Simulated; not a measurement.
# B3NaBa4N6, a composed functional: a self-consistent calculation at fixed positions

Program: an electronic-structure code (development build), plane waves with its own PAW datasets. The cell is strained, with displaced atoms. It was generated, and needn't be a real material.

## Input

Lengths are in Å, energies in eV and positions fractional. Keys for the starting density, mixing and convergence are left out.

```yaml
crystal:
  lattice:
    - [-3.895901, 3.693605, 3.766464]
    - [4.024611, -3.829647, 4.031215]
    - [3.86774, 3.801486, -3.902505]
  atoms:
    - { symbol: B, position: [0.007486, 0.49991, 0.50631] }
    - { symbol: B, position: [0.500807, 0.995762, 0.500252] }
    - { symbol: B, position: [0.498434, 0.503064, 0.998912] }
    - { symbol: Na, position: [0.996038, 0.996294, 0.999134] }
    - { symbol: Ba, position: [0.50439, 0.505091, 0.504777] }
    - { symbol: Ba, position: [0.502026, 0.997723, 0.001427] }
    - { symbol: Ba, position: [0.992928, 0.994234, 0.495009] }
    - { symbol: Ba, position: [0.995613, 0.503502, 0.994966] }
    - { symbol: "N", position: [0.998231, 0.324857, 0.331568] }
    - { symbol: "N", position: [0.326849, 0.998209, 0.32738] }
    - { symbol: "N", position: [0.997957, 0.672646, 0.665792] }
    - { symbol: "N", position: [0.665572, 0.998665, 0.669975] }
    - { symbol: "N", position: [0.329071, 0.330373, 0.00085] }
    - { symbol: "N", position: [0.668554, 0.67231, 0.004833] }
kpoints:
  mp_grid: { grid: [4, 3, 4], shift: [0.5, 0.5, 0.0] }
magnetization:
  spin_polarized: false
scf:
  occupations: { method: fermi_dirac }
  lower_state_search: "off"
hamiltonian:
  pseudopotentials: { kind: paw }
  xc: { exchange: { slater: 0.58, rpbe: 0.42 }, correlation: pbe }
basis:
  ecutwfc: 420
```

## Result

- Free energy: -27454.9644 eV per cell, -1961.0689 eV per atom (its zero depends on the PAW datasets)
- Energy extrapolated to zero smearing: -27454.9643 eV per cell
- Valence electrons: 88
- k-points at the start of the run: 24
- Spin: not polarised

Electrons near each atom are the smooth valence density's integral over a sphere (radii in Å: B 1.15, Na 1.40, Ba 1.40, N 1.02). The spheres may overlap, only waves up to 11 Å⁻¹ are summed, and the values aren't ionic charges.

| Atom | Electrons |
|---|---|
| B 1 | 4.36 |
| B 2 | 4.93 |
| B 3 | 4.57 |
| Na 4 | 8.43 |
| Ba 5 | 7.43 |
| Ba 6 | 7.44 |
| Ba 7 | 7.43 |
| Ba 8 | 7.41 |
| N 9 | 5.04 |
| N 10 | 5.08 |
| N 11 | 5.04 |
| N 12 | 5.18 |
| N 13 | 5.03 |
| N 14 | 5.12 |

Long-wave Fourier components of the smooth valence density, as the integral over the cell of the density times exp(-iG·r), in electrons:

| h k l | d, Å | Re | Im |
|---|---|---|---|
| 0 1 0 | 5.636 | 6.42 | 1.11 |
| 0 1 -1 | 5.498 | 6.10 | 0.66 |
| 1 0 -1 | 5.455 | 5.85 | 0.08 |
| 1 -1 0 | 5.450 | 6.29 | 0.25 |
| 0 0 1 | 5.415 | 6.01 | 0.04 |
| 1 0 0 | 5.307 | 6.01 | 0.79 |
| 1 -1 -1 | 3.945 | 4.36 | 0.24 |
| 1 1 -1 | 3.895 | 4.54 | 0.53 |
| 1 -1 1 | 3.746 | 4.76 | -0.39 |
| 1 -2 0 | 3.248 | -6.26 | -0.08 |
| 0 2 -1 | 3.244 | -5.49 | -0.18 |
| 0 1 1 | 3.193 | -5.67 | -0.40 |
| 1 1 -2 | 3.167 | -5.85 | 0.13 |
| 1 -2 1 | 3.164 | -5.29 | 0.33 |

This state isn't known to be the ground state.
